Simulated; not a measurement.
# BEuRu3, PBE: a self-consistent calculation at fixed positions

Program: an electronic-structure code (development build), plane waves with its own PAW datasets. The cell is a known structure type with other elements put in, then strained and with its atoms displaced. It was generated, and needn't be a real material.

## Input

Lengths are in Å, energies in eV and positions fractional. Keys for the starting density, mixing and convergence are left out.

```yaml
crystal:
  lattice:
    - [4.178869, 0.034653, -0.017118]
    - [0.034653, 4.119039, 0.024924]
    - [-0.017118, 0.024924, 4.196179]
  atoms:
    - { symbol: B, position: [0.482667, 0.500496, 0.483451] }
    - { symbol: Eu, position: [0.979181, 0.989345, 0.003167] }
    - { symbol: Ru, position: [0.026022, 0.523633, 0.516981] }
    - { symbol: Ru, position: [0.504768, 0.00247, 0.52838] }
    - { symbol: Ru, position: [0.521704, 0.490299, 0.00925] }
kpoints:
  mp_grid: { grid: [4, 5, 4], shift: [0.0, 0.0, 0.5] }
magnetization:
  spin_polarized: false
scf:
  occupations: { method: fermi_dirac }
  lower_state_search: "off"
hamiltonian:
  pseudopotentials: { kind: paw }
  xc: pbe
basis:
  ecutwfc: 420
```

## Result

- Free energy: -26552.7432 eV per cell, -5310.5486 eV per atom (its zero depends on the PAW datasets)
- Energy extrapolated to zero smearing: -26552.3519 eV per cell
- Valence electrons: 68
- k-points at the start of the run: 40
- Spin: not polarised

Electrons near each atom are the smooth valence density's integral over a sphere (radii in Å: B 1.15, Eu 1.40, Ru 1.40). The spheres may overlap, only waves up to 11 Å⁻¹ are summed, and the values aren't ionic charges.

| Atom | Electrons |
|---|---|
| B 1 | 3.73 |
| Eu 2 | 15.04 |
| Ru 3 | 15.42 |
| Ru 4 | 15.40 |
| Ru 5 | 15.38 |

Long-wave Fourier components of the smooth valence density, as its integral over the cell times exp(-iG·r), in electrons:

| h k l | d, Å | Re | Im |
|---|---|---|---|
| 0 0 1 | 4.196 | -1.65 | 2.30 |
| 1 0 0 | 4.178 | -2.03 | 1.41 |
| 0 1 0 | 4.118 | -1.75 | 1.69 |
| 1 0 -1 | 2.973 | 1.14 | 4.17 |
| 1 1 0 | 2.958 | 1.55 | 4.71 |
| 0 1 1 | 2.957 | 1.14 | 0.02 |
| 1 0 1 | 2.948 | 1.51 | 3.83 |
| 0 1 -1 | 2.921 | 1.40 | -2.40 |
| 1 -1 0 | 2.909 | 1.05 | -0.78 |
| 1 1 1 | 2.421 | 28.5 | -4.73 |
| 1 1 -1 | 2.414 | 29.0 | 0.93 |
| 1 -1 -1 | 2.407 | 29.1 | 1.48 |
| 1 -1 1 | 2.375 | 28.4 | -4.13 |
| 0 0 2 | 2.098 | 24.9 | -4.30 |

This state isn't known to be the ground state.
